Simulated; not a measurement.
# Cs2YCl6Na, PBEsol with spin-orbit coupling: a self-consistent calculation at fixed positions

Program: an electronic-structure code (development build), plane waves with its own PAW datasets. The cell is strained, with displaced atoms. It was generated, and needn't be a real material.

## Input

Lengths are in Å, energies in eV and positions fractional. Keys for the starting density, mixing and convergence are left out.

```yaml
crystal:
  lattice:
    - [-0.050352, 5.482582, 5.334089]
    - [5.253296, 0.082537, 5.2012]
    - [5.321226, 5.417623, 0.014606]
  atoms:
    - { symbol: Cs, position: [0.250574, 0.248899, 0.254646] }
    - { symbol: Cs, position: [0.747524, 0.772836, 0.728044] }
    - { symbol: "Y", position: [0.994749, 0.992554, 0.993746] }
    - { symbol: Cl, position: [0.747143, 0.246909, 0.246562] }
    - { symbol: Cl, position: [0.23938, 0.752663, 0.227722] }
    - { symbol: Cl, position: [0.254922, 0.758866, 0.750487] }
    - { symbol: Cl, position: [0.761748, 0.24533, 0.753672] }
    - { symbol: Cl, position: [0.235664, 0.246287, 0.75735] }
    - { symbol: Cl, position: [0.745821, 0.777867, 0.232086] }
    - { symbol: Na, position: [0.488049, 0.506821, 0.515652] }
kpoints:
  mp_grid: { grid: [3, 3, 3], shift: [0.5, 0.0, 0.0] }
magnetization:
  noncollinear: true
  spin_orbit: true
scf:
  occupations: { method: fermi_dirac }
hamiltonian:
  pseudopotentials: { kind: paw_fr }
  xc: pbesol
basis:
  ecutwfc: 420
```

## Result

- Free energy: -22837.8011 eV per cell, -2283.7801 eV per atom (its zero depends on the PAW datasets)
- Energy extrapolated to zero smearing: -22837.8011 eV per cell
- Valence electrons: 80
- k-points at the start of the run: 14
- Spin: spinor wavefunctions, with every site's spin moment under 0.01 μB

Electrons near each atom are the smooth valence density's integral over a sphere (radii in Å: Cs 1.40, Y 1.40, Cl 1.28, Na 1.40). The spheres may overlap, only waves up to 11 Å⁻¹ are summed, and the values aren't ionic charges.

| Atom | Electrons |
|---|---|
| Cs 1 | 6.67 |
| Cs 2 | 6.67 |
| Y 3 | 8.98 |
| Cl 4 | 6.21 |
| Cl 5 | 6.23 |
| Cl 6 | 6.26 |
| Cl 7 | 6.24 |
| Cl 8 | 6.24 |
| Cl 9 | 6.27 |
| Na 10 | 8.30 |

Long-wave Fourier components of the smooth valence density, as its integral over the cell times exp(-iG·r), in electrons:

| h k l | d, Å | Re | Im |
|---|---|---|---|
| 1 0 0 | 6.246 | 1.52 | -0.30 |
| 1 1 1 | 6.166 | 3.94 | 1.56 |
| 0 0 1 | 6.146 | 1.67 | 1.14 |
| 0 1 0 | 6.040 | 3.51 | 0.52 |
| 1 0 1 | 5.407 | 15.5 | 0.13 |
| 0 1 1 | 5.311 | 15.2 | 0.12 |
| 1 1 0 | 5.258 | 15.4 | 1.61 |
| 2 1 1 | 3.823 | 13.4 | -0.36 |
| 1 1 2 | 3.796 | 13.3 | -0.32 |
| 1 -1 0 | 3.782 | 13.0 | 2.61 |
| 1 0 -1 | 3.779 | 13.0 | 0.14 |
| 0 1 -1 | 3.718 | 13.1 | 0.63 |
| 1 2 1 | 3.695 | 12.9 | 1.11 |
| 2 0 1 | 3.276 | -2.81 | 0.18 |

This state isn't known to be the ground state.
